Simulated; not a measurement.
# Cu2Ce2Sn2, a composed functional: a self-consistent calculation at fixed positions

Program: an electronic-structure code (development build), plane waves with its own PAW datasets. The cell is strained, with displaced atoms. It was generated, and needn't be a real material.

## Input

Lengths are in Å, energies in eV and positions fractional. Keys for the starting density, mixing and convergence are left out.

```yaml
crystal:
  lattice:
    - [2.125588, 3.975096, 0.146873]
    - [-2.340616, 4.099243, 0.140134]
    - [0.011565, 0.284369, 8.055657]
  atoms:
    - { symbol: Cu, position: [0.303722, 0.324876, 0.242092] }
    - { symbol: Cu, position: [0.609384, 0.710013, 0.746594] }
    - { symbol: Ce, position: [0.04076, 0.990881, 0.995516] }
    - { symbol: Ce, position: [0.0018, 0.987726, 0.482656] }
    - { symbol: Sn, position: [0.323974, 0.341162, 0.794622] }
    - { symbol: Sn, position: [0.658848, 0.664112, 0.266264] }
kpoints:
  mp_grid: { grid: [3, 3, 1], shift: [0, 0, 0] }
magnetization:
  spin_polarized: false
scf:
  occupations: { method: fermi_dirac }
hamiltonian:
  pseudopotentials: { kind: paw }
  xc:
    exchange: pbe
    correlation: pbe
    exx: { coeff: 0.154, omega: 0.215 }
basis:
  ecutwfc: 420
```

## Result

The hybrid ran on the mesh above. Its free energy and density were then corrected to a 5×5×3 mesh, by adding the change that a PBE run showed between the two meshes.

- Free energy: -38459.2479 eV per cell, -6409.8747 eV per atom (its zero depends on the PAW datasets)
- Valence electrons: 90
- k-points at the start of the run: 5
- Spin: not polarised

Electrons near each atom are the smooth valence density's integral over a sphere (radii in Å: Cu 1.40, Ce 1.40, Sn 1.40). The spheres may overlap, only waves up to 11 Å⁻¹ are summed, and the values aren't ionic charges.

| Atom | Electrons |
|---|---|
| Cu 1 | 18.56 |
| Cu 2 | 18.51 |
| Ce 3 | 9.26 |
| Ce 4 | 9.22 |
| Sn 5 | 12.46 |
| Sn 6 | 12.49 |

Long-wave Fourier components of the smooth valence density, as its integral over the cell times exp(-iG·r), in electrons:

| h k l | d, Å | Re | Im |
|---|---|---|---|
| 0 0 1 | 8.040 | 2.83 | -1.25 |
| 1 1 0 | 4.025 | -14.5 | -4.31 |
| 0 0 2 | 4.020 | -37.7 | 7.06 |
| 0 1 0 | 3.996 | -8.78 | 2.34 |
| 1 0 0 | 3.815 | -15.0 | -7.21 |
| 1 1 1 | 3.706 | 7.90 | 5.75 |
| 0 1 1 | 3.622 | -14.6 | -1.56 |
| 0 1 -1 | 3.536 | 12.4 | -6.77 |
| 1 1 -1 | 3.501 | -10.8 | -0.81 |
| 1 0 1 | 3.499 | -9.52 | -11.7 |
| 1 0 -1 | 3.396 | 8.13 | 1.03 |
| 1 1 2 | 2.951 | 29.7 | 2.84 |
| 0 1 2 | 2.877 | 27.0 | -2.81 |
| 1 0 2 | 2.822 | 31.8 | 2.11 |

This state isn't known to be the ground state.
